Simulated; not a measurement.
# Cs7Hg7F21, r2SCAN: a self-consistent calculation at fixed positions

Program: an electronic-structure code (development build), plane waves with its own PAW datasets. The cell is a slab in vacuum. It was generated, and needn't be a real material.

## Input

Lengths are in Å, energies in eV and positions fractional. Keys for the starting density, mixing and convergence are left out.

```yaml
crystal:
  lattice:
    - [4.540321, 0.0, 0.0]
    - [-0.0016, -4.526007, 0.0]
    - [0.0, 0.0, 44.235513]
  atoms:
    - { symbol: Cs, position: [0.042996, 0.986744, 0.030135] }
    - { symbol: Cs, position: [0.947872, 0.977432, 0.131559] }
    - { symbol: Cs, position: [0.9782, 0.004333, 0.229536] }
    - { symbol: Cs, position: [0.039129, 0.970624, 0.332399] }
    - { symbol: Cs, position: [0.034437, 0.018058, 0.435967] }
    - { symbol: Cs, position: [0.984353, 0.041997, 0.54172] }
    - { symbol: Cs, position: [0.996041, 0.985595, 0.638391] }
    - { symbol: Hg, position: [0.499927, 0.491462, 0.0805] }
    - { symbol: Hg, position: [0.461707, 0.527818, 0.182093] }
    - { symbol: Hg, position: [0.441766, 0.454901, 0.275173] }
    - { symbol: Hg, position: [0.481428, 0.467884, 0.389149] }
    - { symbol: Hg, position: [0.412789, 0.507587, 0.48442] }
    - { symbol: Hg, position: [0.463479, 0.483938, 0.590512] }
    - { symbol: Hg, position: [0.468576, 0.49316, 0.692346] }
    - { symbol: F, position: [0.559086, 0.013492, 0.074042] }
    - { symbol: F, position: [0.479027, 0.975382, 0.178628] }
    - { symbol: F, position: [0.512398, 0.034161, 0.281604] }
    - { symbol: F, position: [0.472314, 0.023954, 0.384983] }
    - { symbol: F, position: [0.44628, 0.994511, 0.484971] }
    - { symbol: F, position: [0.485728, 0.025081, 0.593054] }
    - { symbol: F, position: [0.443086, 0.004628, 0.689461] }
    - { symbol: F, position: [0.008395, 0.453455, 0.072734] }
    - { symbol: F, position: [0.964375, 0.508129, 0.176529] }
    - { symbol: F, position: [0.013828, 0.49175, 0.283428] }
    - { symbol: F, position: [0.997227, 0.467508, 0.378631] }
    - { symbol: F, position: [0.004614, 0.471104, 0.488043] }
    - { symbol: F, position: [0.981282, 0.518679, 0.581124] }
    - { symbol: F, position: [0.017423, 0.504122, 0.690331] }
    - { symbol: F, position: [0.498216, 0.481829, 0.024926] }
    - { symbol: F, position: [0.456324, 0.512767, 0.1313] }
    - { symbol: F, position: [0.53187, 0.509607, 0.235765] }
    - { symbol: F, position: [0.482592, 0.505938, 0.331038] }
    - { symbol: F, position: [0.479705, 0.479191, 0.434923] }
    - { symbol: F, position: [0.513612, 0.517407, 0.535095] }
    - { symbol: F, position: [0.433748, 0.548172, 0.640852] }
kpoints:
  mp_grid: { grid: [4, 4, 1], shift: [0.0, 0.0, 0.0] }
magnetization:
  spin_polarized: false
scf:
  occupations: { method: fermi_dirac, width: 0.0287 }
  lower_state_search: "off"
hamiltonian:
  pseudopotentials: { kind: paw }
  xc: r2scan
basis:
  ecutwfc: 500
```

## Result

- Free energy: -153609.6382 eV per cell, -4388.8468 eV per atom (its zero depends on the PAW datasets)
- Energy extrapolated to zero smearing: -153609.6341 eV per cell
- Valence electrons: 350
- k-points at the start of the run: 10
- Spin: not polarised

Electrons near each atom are the smooth valence density's integral over a sphere (radii in Å: Cs 1.40, Hg 1.40, F 0.96). The spheres may overlap, only waves up to 11 Å⁻¹ are summed, and the values aren't ionic charges.

| Atom | Electrons |
|---|---|
| Cs 1 | 6.69 |
| Cs 2 | 6.70 |
| Cs 3 | 6.69 |
| Cs 4 | 6.70 |
| Cs 5 | 6.70 |
| Cs 6 | 6.70 |
| Cs 7 | 6.69 |
| Hg 8 | 18.38 |
| Hg 9 | 18.50 |
| Hg 10 | 19.21 |
| Hg 11 | 18.60 |
| Hg 12 | 18.77 |
| Hg 13 | 18.44 |
| Hg 14 | 18.41 |
| F 15 | 6.70 |
| F 16 | 6.73 |
| F 17 | 6.77 |
| F 18 | 6.74 |
| F 19 | 6.71 |
| F 20 | 6.72 |
| F 21 | 6.67 |
| F 22 | 6.69 |
| F 23 | 6.70 |
| F 24 | 6.75 |
| F 25 | 6.69 |
| F 26 | 6.81 |
| F 27 | 6.70 |
| F 28 | 6.70 |
| F 29 | 6.65 |
| F 30 | 6.71 |
| F 31 | 6.86 |
| F 32 | 6.66 |
| F 33 | 6.77 |
| F 34 | 6.68 |
| F 35 | 6.71 |

Long-wave Fourier components of the smooth valence density, as its integral over the cell times exp(-iG·r), in electrons:

| h k l | d, Å | Re | Im |
|---|---|---|---|
| 0 0 1 | 44.236 | -81.8 | -90.1 |
| 0 0 2 | 22.118 | 5.33 | -78.0 |
| 0 0 3 | 14.745 | 16.2 | -13.8 |
| 0 0 4 | 11.059 | -14.3 | 1.94 |
| 0 0 5 | 8.847 | -17.2 | -33.4 |
| 0 0 6 | 7.373 | -3.41 | -24.5 |
| 0 0 7 | 6.319 | 4.25 | 0.93 |
| 0 0 8 | 5.529 | -26.8 | 0.69 |
| 0 0 9 | 4.915 | -65.8 | -34.8 |
| 1 0 0 | 4.540 | -112 | -34.6 |
| 0 1 0 | 4.526 | -117 | -10.7 |
| 1 0 1 | 4.517 | 24.6 | 48.7 |
| 1 0 -1 | 4.517 | 29.0 | -6.53 |
| 0 1 1 | 4.503 | 24.4 | 34.5 |

This state isn't known to be the ground state.
